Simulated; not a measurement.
# Ga4Zn2S8, r2SCAN: a self-consistent calculation at fixed positions

Program: an electronic-structure code (development build), plane waves with its own PAW datasets. The cell is a known structure type with other elements put in, at an estimated volume. It was generated, and needn't be a real material.

## Input

Lengths are in Å, energies in eV and positions fractional. Keys for the starting density, mixing and convergence are left out.

```yaml
crystal:
  lattice:
    - [3.696697, 0.0, 0.0]
    - [-1.848349, 3.201436, 0.0]
    - [0.0, 0.0, 23.69727]
  atoms:
    - { symbol: Ga, position: [0.3333, 0.6667, 0.094] }
    - { symbol: Ga, position: [0.6666, 0.3333, 0.594] }
    - { symbol: Zn, position: [0.0, 0.0, 0.406] }
    - { symbol: Zn, position: [0.0, 0.0, 0.906] }
    - { symbol: Ga, position: [0.6667, 0.3333, 0.25] }
    - { symbol: Ga, position: [0.3334, 0.6667, 0.75] }
    - { symbol: S, position: [0.6667, 0.3333, 0.438] }
    - { symbol: S, position: [0.3334, 0.6667, 0.938] }
    - { symbol: S, position: [0.0, 0.0, 0.0625] }
    - { symbol: S, position: [0.0, 0.0, 0.5625] }
    - { symbol: S, position: [0.3333, 0.6667, 0.194] }
    - { symbol: S, position: [0.6666, 0.3333, 0.694] }
    - { symbol: S, position: [0.0, 0.0, 0.306] }
    - { symbol: S, position: [0.0, 0.0, 0.806] }
kpoints:
  mp_grid: { grid: [6, 6, 1], shift: [0.0, 0.0, 0.5] }
magnetization:
  spin_polarized: false
scf:
  occupations: { method: fermi_dirac }
  lower_state_search: "off"
hamiltonian:
  pseudopotentials: { kind: paw }
  xc: r2scan
basis:
  ecutwfc: 500
```

## Result

- Free energy: -29068.8142 eV per cell, -2076.3439 eV per atom (its zero depends on the PAW datasets)
- Energy extrapolated to zero smearing: -29068.7927 eV per cell
- Valence electrons: 124
- k-points at the start of the run: 13
- Spin: not polarised

Electrons near each atom are the smooth valence density's integral over a sphere (radii in Å: Ga 1.40, Zn 1.40, S 1.32). The spheres may overlap, only waves up to 11 Å⁻¹ are summed, and the values aren't ionic charges.

| Atom | Electrons |
|---|---|
| Ga 1 | 12.32 |
| Ga 2 | 12.32 |
| Zn 3 | 11.63 |
| Zn 4 | 11.63 |
| Ga 5 | 11.94 |
| Ga 6 | 11.94 |
| S 7 | 5.46 |
| S 8 | 5.46 |
| S 9 | 5.46 |
| S 10 | 5.46 |
| S 11 | 5.41 |
| S 12 | 5.41 |
| S 13 | 5.36 |
| S 14 | 5.36 |

Long-wave Fourier components of the smooth valence density, as the integral over the cell of the density times exp(-iG·r), in electrons:

| h k l | d, Å | Re | Im |
|---|---|---|---|
| 0 0 2 | 11.849 | -7.90 | -1.53 |
| 0 0 4 | 5.924 | -5.22 | -0.62 |
| 0 0 6 | 3.950 | -59.3 | 1.00 |
| 0 1 0 | 3.201 | 4.66 | 0.00 |
| 1 0 0 | 3.201 | 4.64 | 0.00 |
| 1 -1 0 | 3.201 | 4.64 | 0.00 |
| 0 1 1 | 3.173 | -4.35 | 19.9 |
| 0 1 -1 | 3.173 | 4.35 | 19.9 |
| 1 0 1 | 3.173 | 4.35 | -19.9 |
| 1 0 -1 | 3.173 | -4.35 | -19.8 |
| 1 -1 1 | 3.173 | -4.35 | 19.9 |
| 1 -1 -1 | 3.173 | 4.35 | 19.8 |
| 0 1 2 | 3.091 | 11.9 | 23.6 |
| 0 1 -2 | 3.091 | 11.9 | -23.6 |

This state isn't known to be the ground state.
